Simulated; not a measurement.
# Sc5H10, r2SCAN: a self-consistent calculation at fixed positions

Program: an electronic-structure code (development build), plane waves with its own PAW datasets. The cell is a slab in vacuum. It was generated, and needn't be a real material.

## Input

Lengths are in Å, energies in eV and positions fractional. Keys for the starting density, mixing and convergence are left out.

```yaml
crystal:
  lattice:
    - [3.390801, 0.0, 0.0]
    - [1.663018, -2.941597, 0.0]
    - [0.0, 0.0, 29.5866067]
  atoms:
    - { symbol: Sc, position: [0.212796, 0.153859, 0.30780096] }
    - { symbol: Sc, position: [0.473278, 0.532695, 0.40654727] }
    - { symbol: Sc, position: [0.828139, 0.809869, 0.50531198] }
    - { symbol: Sc, position: [0.089027, 0.130656, 0.59728228] }
    - { symbol: Sc, position: [0.505105, 0.466543, 0.6880062] }
    - { symbol: H, position: [0.479219, 0.433914, 0.33691475] }
    - { symbol: H, position: [0.833597, 0.869011, 0.43051564] }
    - { symbol: H, position: [0.155649, 0.199725, 0.52646282] }
    - { symbol: H, position: [0.587589, 0.457533, 0.61618645] }
    - { symbol: H, position: [0.847776, 0.80069, 0.71270785] }
    - { symbol: H, position: [0.826908, 0.836676, 0.28729216] }
    - { symbol: H, position: [0.164072, 0.113835, 0.38897821] }
    - { symbol: H, position: [0.402032, 0.545261, 0.48042368] }
    - { symbol: H, position: [0.896428, 0.858793, 0.56636463] }
    - { symbol: H, position: [0.232335, 0.153564, 0.67382138] }
kpoints:
  mp_grid: { grid: [6, 6, 1], shift: [0.0, 0.5, 0.0] }
magnetization:
  spin_polarized: false
scf:
  occupations: { method: fermi_dirac, width: 0.0703 }
  lower_state_search: "off"
hamiltonian:
  pseudopotentials: { kind: paw }
  xc: r2scan
efield:
  axis: 3
  dipole_correction: true
basis:
  ecutwfc: 500
```

## Result

- Free energy: -10869.5106 eV per cell, -724.6340 eV per atom (its zero depends on the PAW datasets)
- Energy extrapolated to zero smearing: -10869.4831 eV per cell
- Valence electrons: 65
- k-points at the start of the run: 18
- Spin: not polarised

Electrons near each atom are the smooth valence density's integral over a sphere (radii in Å: Sc 1.40, H 0.66). The spheres may overlap, only waves up to 11 Å⁻¹ are summed, and the values aren't ionic charges.

| Atom | Electrons |
|---|---|
| Sc 1 | 9.53 |
| Sc 2 | 9.61 |
| Sc 3 | 9.69 |
| Sc 4 | 9.85 |
| Sc 5 | 9.60 |
| H 6 | 0.72 |
| H 7 | 0.70 |
| H 8 | 0.72 |
| H 9 | 0.78 |
| H 10 | 0.69 |
| H 11 | 0.70 |
| H 12 | 0.72 |
| H 13 | 0.72 |
| H 14 | 0.79 |
| H 15 | 0.74 |

Long-wave Fourier components of the smooth valence density, as its integral over the cell times exp(-iG·r), in electrons:

| h k l | d, Å | Re | Im |
|---|---|---|---|
| 0 0 1 | 29.587 | -43.7 | 0.56 |
| 0 0 2 | 14.793 | 3.55 | -1.31 |
| 0 0 3 | 9.862 | 14.9 | 1.45 |
| 0 0 4 | 7.397 | -3.73 | -0.47 |
| 0 0 5 | 5.917 | -9.84 | -0.47 |
| 0 0 6 | 4.931 | 4.42 | -0.27 |
| 0 0 7 | 4.227 | 9.07 | 2.41 |
| 0 0 8 | 3.698 | -7.36 | -3.83 |
| 0 0 9 | 3.287 | -12.1 | 3.31 |
| 0 0 10 | 2.959 | 28.8 | -2.18 |
| 1 0 0 | 2.952 | -1.91 | -4.26 |
| 0 1 0 | 2.942 | -1.29 | -3.31 |
| 1 0 1 | 2.937 | -5.22 | 0.33 |
| 1 0 -1 | 2.937 | 3.84 | 0.58 |

This state isn't known to be the ground state.
